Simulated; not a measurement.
# Na4H8P4, a composed functional: a self-consistent calculation at fixed positions

Program: an electronic-structure code (development build), plane waves with its own PAW datasets. The cell is a known structure type with other elements put in, at an estimated volume, with no exact symmetry. It was generated, and needn't be a real material.

## Input

Lengths are in Å, energies in eV and positions fractional. Keys for the starting density, mixing and convergence are left out.

```yaml
crystal:
  lattice:
    - [5.09234073, -0.03610407, 0.05922853]
    - [-0.04732049, 6.8909834, 0.02090611]
    - [0.05707351, 0.01537013, 4.96786879]
  atoms:
    - { symbol: Na, position: [0.567199, 0.869644, 0.012064] }
    - { symbol: Na, position: [0.443001, 0.123793, 0.518944] }
    - { symbol: Na, position: [0.919534, 0.371317, 0.504009] }
    - { symbol: Na, position: [0.07942, 0.632093, 0.014019] }
    - { symbol: H, position: [0.381797, 0.160518, 0.088689] }
    - { symbol: H, position: [0.610782, 0.839134, 0.579436] }
    - { symbol: H, position: [0.109827, 0.663136, 0.578812] }
    - { symbol: H, position: [0.891581, 0.337098, 0.09516] }
    - { symbol: H, position: [0.957112, 0.91578, 0.160148] }
    - { symbol: H, position: [0.049946, 0.089826, 0.657518] }
    - { symbol: H, position: [0.544169, 0.418015, 0.663059] }
    - { symbol: H, position: [0.466801, 0.590839, 0.154409] }
    - { symbol: P, position: [0.057419, 0.128263, 0.998809] }
    - { symbol: P, position: [0.932691, 0.868688, 0.507241] }
    - { symbol: P, position: [0.434334, 0.635258, 0.501127] }
    - { symbol: P, position: [0.562686, 0.381017, 0.991223] }
kpoints:
  mp_grid: { grid: [4, 3, 4], shift: [0.5, 0.5, 0.0] }
magnetization:
  spin_polarized: false
scf:
  occupations: { method: fermi_dirac }
  lower_state_search: "off"
hamiltonian:
  pseudopotentials: { kind: paw }
  xc: { exchange: { rpbe: 0.44, pbe: 0.56 }, correlation: vwn5 }
basis:
  ecutwfc: 420
```

## Result

- Free energy: -9212.7191 eV per cell, -575.7949 eV per atom (its zero depends on the PAW datasets)
- Energy extrapolated to zero smearing: -9212.7117 eV per cell
- Valence electrons: 64
- k-points at the start of the run: 24
- Spin: not polarised

Electrons near each atom are the smooth valence density's integral over a sphere (radii in Å: Na 1.40, H 0.66, P 1.39). The spheres may overlap, only waves up to 11 Å⁻¹ are summed, and the values aren't ionic charges.

| Atom | Electrons |
|---|---|
| Na 1 | 8.38 |
| Na 2 | 8.36 |
| Na 3 | 8.38 |
| Na 4 | 8.37 |
| H 5 | 0.66 |
| H 6 | 0.70 |
| H 7 | 0.69 |
| H 8 | 0.67 |
| H 9 | 0.68 |
| H 10 | 0.67 |
| H 11 | 0.69 |
| H 12 | 0.68 |
| P 13 | 4.71 |
| P 14 | 4.73 |
| P 15 | 4.73 |
| P 16 | 4.71 |

Long-wave Fourier components of the smooth valence density, as its integral over the cell times exp(-iG·r), in electrons:

| h k l | d, Å | Re | Im |
|---|---|---|---|
| 0 1 0 | 6.890 | 0.15 | 0.75 |
| 1 0 0 | 5.091 | -0.71 | 0.65 |
| 0 0 1 | 4.967 | -0.04 | 0.16 |
| 1 -1 0 | 4.122 | -10.5 | 0.34 |
| 1 1 0 | 4.067 | -8.32 | -0.14 |
| 0 1 1 | 4.041 | 1.39 | 11.8 |
| 0 1 -1 | 4.017 | -1.91 | 10.8 |
| 1 0 1 | 3.597 | 0.23 | -2.14 |
| 1 0 -1 | 3.515 | 0.05 | -0.62 |
| 0 2 0 | 3.445 | -1.67 | -0.04 |
| 1 -1 1 | 3.196 | 2.16 | 6.13 |
| 1 1 1 | 3.182 | 0.35 | 5.06 |
| 1 -1 -1 | 3.149 | -0.16 | 5.29 |
| 1 1 -1 | 3.113 | 0.14 | 5.05 |

This state isn't known to be the ground state.
